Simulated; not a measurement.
# Br2O2Sc2Er3Ge2NiAl3, PBE: a self-consistent calculation at fixed positions

Program: an electronic-structure code (development build), plane waves with its own PAW datasets. The cell is a stack of two films. It was generated, and needn't be a real material.

## Input

Lengths are in Å, energies in eV and positions fractional. Keys for the starting density, mixing and convergence are left out.

```yaml
crystal:
  lattice:
    - [8.388276, 0.040455, 0.065995]
    - [-0.018999, -3.732314, -0.033885]
    - [0.077627, 0.08487, 9.538577]
  atoms:
    - { symbol: Br, position: [0.139708, 0.263007, 0.142546] }
    - { symbol: Br, position: [0.499697, 0.73919, 0.238385] }
    - { symbol: O, position: [0.854586, 0.765364, 0.072392] }
    - { symbol: O, position: [0.818707, 0.287788, 0.300441] }
    - { symbol: Sc, position: [0.962693, 0.786364, 0.263885] }
    - { symbol: Sc, position: [0.690203, 0.281829, 0.151975] }
    - { symbol: Er, position: [0.401809, 0.350461, 0.805509] }
    - { symbol: Er, position: [0.002505, 0.345878, 0.579559] }
    - { symbol: Er, position: [0.901806, 0.351235, 0.920634] }
    - { symbol: Ge, position: [0.112563, 0.802387, 0.784131] }
    - { symbol: Ge, position: [0.595876, 0.860099, 0.948216] }
    - { symbol: Ni, position: [0.595281, 0.334052, 0.553214] }
    - { symbol: Al, position: [0.346169, 0.889651, 0.579379] }
    - { symbol: Al, position: [0.72819, 0.84548, 0.725088] }
    - { symbol: Al, position: [0.684937, 0.852689, 0.441145] }
kpoints:
  mp_grid: { grid: [2, 5, 2], shift: [0.5, 0.0, 0.0] }
magnetization:
  spin_polarized: false
scf:
  occupations: { method: fermi_dirac }
  lower_state_search: "off"
hamiltonian:
  pseudopotentials: { kind: paw }
  xc: pbe
basis:
  ecutwfc: 420
```

## Result

- Free energy: -63281.1121 eV per cell, -4218.7408 eV per atom (its zero depends on the PAW datasets)
- Energy extrapolated to zero smearing: -63280.2880 eV per cell
- Valence electrons: 169
- k-points at the start of the run: 10
- Spin: not polarised

Electrons near each atom are the smooth valence density's integral over a sphere (radii in Å: Br 1.40, O 0.95, Sc 1.40, Er 1.40, Ge 1.40, Ni 1.38, Al 1.40). The spheres may overlap, only waves up to 11 Å⁻¹ are summed, and the values aren't ionic charges.

| Atom | Electrons |
|---|---|
| Br 1 | 6.18 |
| Br 2 | 6.23 |
| O 3 | 5.69 |
| O 4 | 5.75 |
| Sc 5 | 9.79 |
| Sc 6 | 10.39 |
| Er 7 | 20.08 |
| Er 8 | 20.01 |
| Er 9 | 20.26 |
| Ge 10 | 13.04 |
| Ge 11 | 13.16 |
| Ni 12 | 17.72 |
| Al 13 | 1.90 |
| Al 14 | 2.13 |
| Al 15 | 2.32 |

Long-wave Fourier components of the smooth valence density, as its integral over the cell times exp(-iG·r), in electrons:

| h k l | d, Å | Re | Im |
|---|---|---|---|
| 0 0 1 | 9.537 | 14.1 | 27.6 |
| 1 0 0 | 8.387 | 12.5 | 27.7 |
| 1 0 1 | 6.348 | 20.1 | 2.22 |
| 1 0 -1 | 6.249 | -20.2 | 10.6 |
| 0 0 2 | 4.768 | -0.61 | -0.06 |
| 2 0 0 | 4.194 | 37.8 | -1.46 |
| 1 0 2 | 4.174 | 3.99 | 21.1 |
| 1 0 -2 | 4.117 | -5.75 | 30.8 |
| 2 0 1 | 3.861 | -14.0 | 35.8 |
| 2 0 -1 | 3.817 | -9.74 | 0.33 |
| 0 1 0 | 3.732 | -25.0 | -32.0 |
| 0 1 -1 | 3.496 | -6.14 | 28.6 |
| 0 1 1 | 3.454 | 23.9 | 2.53 |
| 1 -1 0 | 3.422 | -15.0 | -5.58 |

This state isn't known to be the ground state.
